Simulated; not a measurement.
# MoNiO6Sr2, r2SCAN: a self-consistent calculation at fixed positions

Program: an electronic-structure code (development build), plane waves with its own PAW datasets. The cell is a known structure type with other elements put in, then strained and with its atoms displaced. It was generated, and needn't be a real material.

## Input

Lengths are in Å, energies in eV and positions fractional. Keys for the starting density, mixing and convergence are left out.

```yaml
crystal:
  lattice:
    - [-0.024888, 5.736069, 0.013294]
    - [5.496383, -0.024888, -0.036411]
    - [2.761743, 2.846099, -4.048201]
  atoms:
    - { symbol: Mo, position: [0.504335, 0.53106, 0.992717] }
    - { symbol: Ni, position: [0.996155, 0.037447, 0.989245] }
    - { symbol: O, position: [0.214125, 0.302635, 0.991817] }
    - { symbol: O, position: [0.270742, 0.787602, 0.011898] }
    - { symbol: O, position: [0.80689, 0.722489, 0.953523] }
    - { symbol: O, position: [0.723617, 0.236416, 0.988739] }
    - { symbol: O, position: [0.268053, 0.259237, 0.497041] }
    - { symbol: O, position: [0.74172, 0.743736, 0.523386] }
    - { symbol: Sr, position: [0.738943, 0.267405, 0.505271] }
    - { symbol: Sr, position: [0.210117, 0.717444, 0.520649] }
kpoints:
  mp_grid: { grid: [4, 4, 5], shift: [0.0, 0.0, 0.0] }
magnetization:
  spin_polarized: false
scf:
  occupations: { method: fermi_dirac }
  lower_state_search: "off"
hamiltonian:
  pseudopotentials: { kind: paw }
  xc: r2scan
basis:
  ecutwfc: 500
```

## Result

- Free energy: -21341.8946 eV per cell, -2134.1895 eV per atom (its zero depends on the PAW datasets)
- Energy extrapolated to zero smearing: -21341.8076 eV per cell
- Valence electrons: 88
- k-points at the start of the run: 42
- Spin: not polarised

Electrons near each atom are the smooth valence density's integral over a sphere (radii in Å: Mo 1.40, Ni 1.38, O 0.95, Sr 1.40). The spheres may overlap, only waves up to 11 Å⁻¹ are summed, and the values aren't ionic charges.

| Atom | Electrons |
|---|---|
| Mo 1 | 13.28 |
| Ni 2 | 17.88 |
| O 3 | 5.70 |
| O 4 | 5.70 |
| O 5 | 5.75 |
| O 6 | 5.71 |
| O 7 | 5.69 |
| O 8 | 5.73 |
| Sr 9 | 7.99 |
| Sr 10 | 8.09 |

Long-wave Fourier components of the smooth valence density, as its integral over the cell times exp(-iG·r), in electrons:

| h k l | d, Å | Re | Im |
|---|---|---|---|
| 1 0 0 | 4.686 | 7.15 | 0.59 |
| 1 0 1 | 4.666 | 4.13 | 1.39 |
| 0 1 1 | 4.571 | 4.93 | -1.75 |
| 0 1 0 | 4.516 | 1.55 | -1.74 |
| 0 0 1 | 4.036 | 22.4 | 4.89 |
| 1 -1 0 | 3.986 | 20.5 | 2.99 |
| 1 1 1 | 3.951 | 21.7 | -7.23 |
| 2 0 1 | 2.868 | 21.3 | 1.83 |
| 1 -1 -1 | 2.854 | 17.9 | 2.79 |
| 1 1 2 | 2.832 | 19.4 | -2.22 |
| 1 -1 1 | 2.818 | 18.2 | 7.40 |
| 1 1 0 | 2.815 | 18.8 | -1.44 |
| 0 2 1 | 2.748 | 20.1 | -6.89 |
| 1 0 -1 | 2.440 | 8.97 | -0.96 |

This state isn't known to be the ground state.
